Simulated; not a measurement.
# Gd2Mn2Si2, PBE: a self-consistent calculation at fixed positions

Program: an electronic-structure code (development build), plane waves with its own PAW datasets. The cell is a known structure type with other elements put in, then strained and with its atoms displaced. It was generated, and needn't be a real material.

## Input

Lengths are in Å, energies in eV and positions fractional. Keys for the starting density, mixing and convergence are left out.

```yaml
crystal:
  lattice:
    - [4.039398, -0.02675, -0.018875]
    - [-0.02675, 3.975997, 0.046186]
    - [-0.033596, 0.082205, 7.155296]
  atoms:
    - { symbol: Gd, position: [0.004825, 0.506438, 0.629848] }
    - { symbol: Gd, position: [0.421284, 0.991239, 0.31841] }
    - { symbol: Mn, position: [0.966312, 0.032925, 0.959629] }
    - { symbol: Mn, position: [0.512732, 0.483735, 0.024772] }
    - { symbol: Si, position: [0.073877, 0.544095, 0.195695] }
    - { symbol: Si, position: [0.423198, 0.923743, 0.744048] }
kpoints:
  mp_grid: { grid: [5, 5, 3], shift: [0.5, 0.0, 0.0] }
magnetization:
  spin_polarized: false
scf:
  occupations: { method: fermi_dirac }
  lower_state_search: "off"
hamiltonian:
  pseudopotentials: { kind: paw }
  xc: pbe
basis:
  ecutwfc: 420
```

## Result

- Free energy: -27719.4369 eV per cell, -4619.9061 eV per atom (its zero depends on the PAW datasets)
- Energy extrapolated to zero smearing: -27718.5912 eV per cell
- Valence electrons: 74
- k-points at the start of the run: 38
- Spin: not polarised

Electrons near each atom are the smooth valence density's integral over a sphere (radii in Å: Gd 1.40, Mn 1.40, Si 1.40). The spheres may overlap, only waves up to 11 Å⁻¹ are summed, and the values aren't ionic charges.

| Atom | Electrons |
|---|---|
| Gd 1 | 15.99 |
| Gd 2 | 16.08 |
| Mn 3 | 14.42 |
| Mn 4 | 14.60 |
| Si 5 | 3.79 |
| Si 6 | 3.45 |

Long-wave Fourier components of the smooth valence density, as its integral over the cell times exp(-iG·r), in electrons:

| h k l | d, Å | Re | Im |
|---|---|---|---|
| 0 0 1 | 7.154 | 10.6 | -1.39 |
| 1 0 0 | 4.039 | 1.32 | -5.09 |
| 0 1 0 | 3.975 | -0.37 | -0.90 |
| 0 0 2 | 3.577 | 9.19 | -2.14 |
| 1 0 -1 | 3.531 | 1.64 | -14.4 |
| 0 1 1 | 3.509 | 2.54 | -15.9 |
| 1 0 1 | 3.503 | -8.99 | 25.6 |
| 0 1 -1 | 3.441 | 1.87 | 7.96 |
| 1 -1 0 | 2.852 | -1.96 | -1.91 |
| 1 1 0 | 2.815 | 0.54 | -4.30 |
| 1 0 -2 | 2.690 | 1.96 | 14.7 |
| 0 1 2 | 2.690 | -5.75 | 21.0 |
| 1 -1 -1 | 2.670 | 32.4 | 2.26 |
| 1 0 2 | 2.666 | 6.12 | -2.39 |

This state isn't known to be the ground state.
